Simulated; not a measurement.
# Sb4Ti2, HSE06: a self-consistent calculation at fixed positions

Program: an electronic-structure code (development build), plane waves with its own PAW datasets. The cell is strained, with displaced atoms. It was generated, and needn't be a real material.

## Input

Lengths are in Å, energies in eV and positions fractional. Keys for the starting density, mixing and convergence are left out.

```yaml
crystal:
  lattice:
    - [-3.439015, 3.296894, 2.919697]
    - [3.444163, -3.382442, 3.023601]
    - [3.378747, 3.322174, -3.017704]
  atoms:
    - { symbol: Sb, position: [0.646311, 0.152936, 0.856054] }
    - { symbol: Sb, position: [0.182955, 0.408453, 0.507459] }
    - { symbol: Sb, position: [0.438796, 0.914102, 0.213766] }
    - { symbol: Sb, position: [0.81952, 0.650424, 0.470429] }
    - { symbol: Ti, position: [0.289377, 0.270067, 0.011204] }
    - { symbol: Ti, position: [0.724961, 0.757024, 0.037669] }
kpoints:
  mp_grid: { grid: [3, 2, 2], shift: [0, 0, 0] }
magnetization:
  spin_polarized: false
scf:
  occupations: { method: fermi_dirac }
hamiltonian:
  pseudopotentials: { kind: paw }
  xc: hse06
basis:
  ecutwfc: 420
```

## Result

The hybrid ran on the mesh above. Its free energy and density were then corrected to a 4×4×4 mesh, by adding the change that a PBE run showed between the two meshes.

- Free energy: -30953.6831 eV per cell, -5158.9472 eV per atom (its zero depends on the PAW datasets)
- Valence electrons: 84
- k-points at the start of the run: 8
- Spin: not polarised

Electrons near each atom are the smooth valence density's integral over a sphere (radii in Å: Sb 1.40, Ti 1.40). The spheres may overlap, only waves up to 11 Å⁻¹ are summed, and the values aren't ionic charges.

| Atom | Electrons |
|---|---|
| Sb 1 | 13.19 |
| Sb 2 | 13.13 |
| Sb 3 | 13.22 |
| Sb 4 | 13.25 |
| Ti 5 | 10.93 |
| Ti 6 | 11.06 |

Long-wave Fourier components of the smooth valence density, as its integral over the cell times exp(-iG·r), in electrons:

| h k l | d, Å | Re | Im |
|---|---|---|---|
| 1 -1 0 | 4.793 | 3.00 | 3.44 |
| 0 0 1 | 4.707 | 5.38 | -6.77 |
| 0 1 -1 | 4.486 | 5.02 | -3.93 |
| 0 1 0 | 4.483 | -0.71 | -0.36 |
| 1 0 -1 | 4.478 | -12.5 | 0.12 |
| 1 0 0 | 4.358 | -11.7 | 4.87 |
| 1 -1 -1 | 3.411 | 1.06 | 1.06 |
| 1 -1 1 | 3.308 | 1.18 | -2.04 |
| 1 1 -1 | 2.971 | 16.8 | -8.46 |
| 1 -2 0 | 2.733 | -22.6 | -6.58 |
| 1 -2 1 | 2.706 | 20.6 | 5.93 |
| 2 -1 -1 | 2.700 | -23.3 | -2.26 |
| 1 0 -2 | 2.698 | 20.5 | -0.07 |
| 0 1 -2 | 2.674 | -26.4 | -1.43 |

This state isn't known to be the ground state.
